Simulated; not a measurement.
# Bi2Ru2, LDA +U: a self-consistent calculation at fixed positions

Program: an electronic-structure code (development build), plane waves with its own PAW datasets. The cell is a known structure type with other elements put in, at an estimated volume. It was generated, and needn't be a real material.

## Input

Lengths are in Å, energies in eV and positions fractional. Keys for the starting density, mixing and convergence are left out.

```yaml
crystal:
  lattice:
    - [4.02805416, 0.0, 0.0]
    - [-2.01402708, 3.48839794, 0.0]
    - [0.0, 0.0, 5.61486282]
  atoms:
    - { symbol: Bi, position: [0.3333, 0.6667, 0.25] }
    - { symbol: Bi, position: [0.6666, 0.3333, 0.75] }
    - { symbol: Ru, position: [0.0, 0.0, 0.0], spin: 2, spin_axis: [-0.08834, 0.73901, -0.66788] }
    - { symbol: Ru, position: [0.0, 0.0, 0.5], spin: 2, spin_axis: [-0.50527, -0.86236, -0.03208] }
kpoints:
  mp_grid: { grid: [5, 5, 3], shift: [0.0, 0.0, 0.0] }
magnetization:
  noncollinear: true
  spin_orbit: false
scf:
  occupations: { method: fermi_dirac }
hamiltonian:
  pseudopotentials: { kind: paw }
  xc: lda
  hubbard:
    projectors: all-electron-ortho-atomic
    sites: [{ species: Ru, l: d, u_eff: 2.6 }]
basis:
  ecutwfc: 420
```

## Result

- Free energy: -35682.5502 eV per cell, -8920.6375 eV per atom (its zero depends on the PAW datasets)
- Energy extrapolated to zero smearing: -35682.4947 eV per cell
- Valence electrons: 62
- k-points at the start of the run: 75
- Spin: spinor wavefunctions
- Total spin moment of the cell: about (-0.3, -0.1, -0.3) μB

Electrons near each atom are the smooth valence density's integral over a sphere (radii in Å: Bi 1.40, Ru 1.40). The spheres may overlap, only waves up to 11 Å⁻¹ are summed, and the values aren't ionic charges. The spin moments are the program's own, under a smooth weight round each atom that overlaps its neighbours', so an atom can show some of a neighbour's spin and they needn't add up to the total.

| Atom | Electrons | Spin moment (x, y, z), μB |
|---|---|---|
| Bi 1 | 13.07 | 0.00, 0.00, 0.00 |
| Bi 2 | 13.07 | 0.00, 0.00, 0.00 |
| Ru 3 | 15.40 | -0.12, -0.03, -0.15 |
| Ru 4 | 15.40 | -0.12, -0.03, -0.15 |

Eigenvalues of the Hubbard occupation matrices (spin and orbital together):

- Ru 3 4d: 0.61 0.61 0.69 0.69 0.72 0.76 0.90 0.90 0.92 0.92
- Ru 4 4d: 0.61 0.61 0.69 0.69 0.72 0.76 0.90 0.90 0.92 0.92

Long-wave Fourier components of the smooth valence density, as its integral over the cell times exp(-iG·r), in electrons:

| h k l | d, Å | Re | Im |
|---|---|---|---|
| 0 1 0 | 3.488 | 12.9 | 0.00 |
| 1 0 0 | 3.488 | 12.9 | 0.00 |
| 1 -1 0 | 3.488 | 12.9 | 0.00 |
| 0 1 1 | 2.963 | 13.4 | 0.00 |
| 0 1 -1 | 2.963 | -13.4 | 0.00 |
| 1 0 1 | 2.963 | -13.4 | 0.00 |
| 1 0 -1 | 2.963 | 13.4 | 0.00 |
| 1 -1 1 | 2.963 | 13.4 | 0.00 |
| 1 -1 -1 | 2.963 | -13.4 | 0.00 |
| 0 0 2 | 2.807 | 3.65 | 0.00 |
| 0 1 2 | 2.187 | 18.5 | 0.00 |
| 0 1 -2 | 2.187 | 18.5 | 0.00 |
| 1 0 2 | 2.187 | 18.5 | 0.00 |
| 1 0 -2 | 2.187 | 18.5 | 0.00 |

This state isn't known to be the ground state.
